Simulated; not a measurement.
# CrRh3, LDA +U: a self-consistent calculation at fixed positions

Program: an electronic-structure code (development build), plane waves with its own PAW datasets. The cell is a known structure type with other elements put in, at an estimated volume. It was generated, and needn't be a real material.

## Input

Lengths are in Å, energies in eV and positions fractional. Keys for the starting density, mixing and convergence are left out.

```yaml
crystal:
  lattice:
    - [3.715393, 0.0, 0.0]
    - [0.0, 3.715393, 0.0]
    - [0.0, 0.0, 3.715393]
  atoms:
    - { symbol: Cr, position: [0.0, 0.0, 0.0], spin: 3.0 }
    - { symbol: Rh, position: [0.0, 0.5, 0.5], spin: 1.0 }
    - { symbol: Rh, position: [0.5, 0.0, 0.5], spin: 1.0 }
    - { symbol: Rh, position: [0.5, 0.5, 0.0], spin: 1.0 }
kpoints:
  mp_grid: { grid: [5, 5, 5], shift: [0.5, 0.5, 0.5] }
magnetization:
  spin_polarized: true
scf:
  occupations: { method: cold, width: 0.0161 }
hamiltonian:
  pseudopotentials: { kind: paw }
  xc: lda
  hubbard:
    projectors: all-electron-ortho-atomic
    sites: [{ species: Cr, l: d, u: 7.26, j: 0.58 }]
basis:
  ecutwfc: 420
```

## Result

- Free energy: -22154.7236 eV per cell, -5538.6809 eV per atom (its zero depends on the PAW datasets)
- Energy extrapolated to zero smearing: -22154.7237 eV per cell
- Valence electrons: 65
- k-points at the start of the run: 10
- Spin: collinear
- Total spin moment of the cell: about 3.2 μB

Electrons near each atom are the smooth valence density's integral over a sphere (radii in Å: Cr 1.40, Rh 1.40). The spheres may overlap, only waves up to 11 Å⁻¹ are summed, and the values aren't ionic charges. The spin moments are the program's own, from other spheres that don't overlap.

| Atom | Electrons | Spin moment, μB |
|---|---|---|
| Cr 1 | 13.76 | 3.67 |
| Rh 2 | 16.65 | -0.29 |
| Rh 3 | 16.65 | -0.29 |
| Rh 4 | 16.65 | -0.29 |

Eigenvalues of the Hubbard occupation matrices (spin up; spin down):

- Cr 1 3d: 0.88 0.88 0.88 0.95 0.95; 0.06 0.06 0.09 0.09 0.09

Long-wave Fourier components of the smooth valence density, as its integral over the cell times exp(-iG·r), in electrons:

| h k l | d, Å | Re | Im |
|---|---|---|---|
| 0 0 1 | 3.715 | -1.77 | 0.00 |
| 0 1 0 | 3.715 | -1.77 | 0.00 |
| 1 0 0 | 3.715 | -1.77 | 0.00 |
| 0 1 1 | 2.627 | -0.86 | 0.00 |
| 0 1 -1 | 2.627 | -0.86 | 0.00 |
| 1 0 1 | 2.627 | -0.86 | 0.00 |
| 1 0 -1 | 2.627 | -0.86 | 0.00 |
| 1 1 0 | 2.627 | -0.86 | 0.00 |
| 1 -1 0 | 2.627 | -0.86 | 0.00 |
| 1 1 1 | 2.145 | 29.2 | 0.00 |
| 1 1 -1 | 2.145 | 29.2 | 0.00 |
| 1 -1 1 | 2.145 | 29.2 | 0.00 |
| 1 -1 -1 | 2.145 | 29.2 | 0.00 |
| 0 0 2 | 1.858 | 23.8 | 0.00 |

This state isn't known to be the ground state.
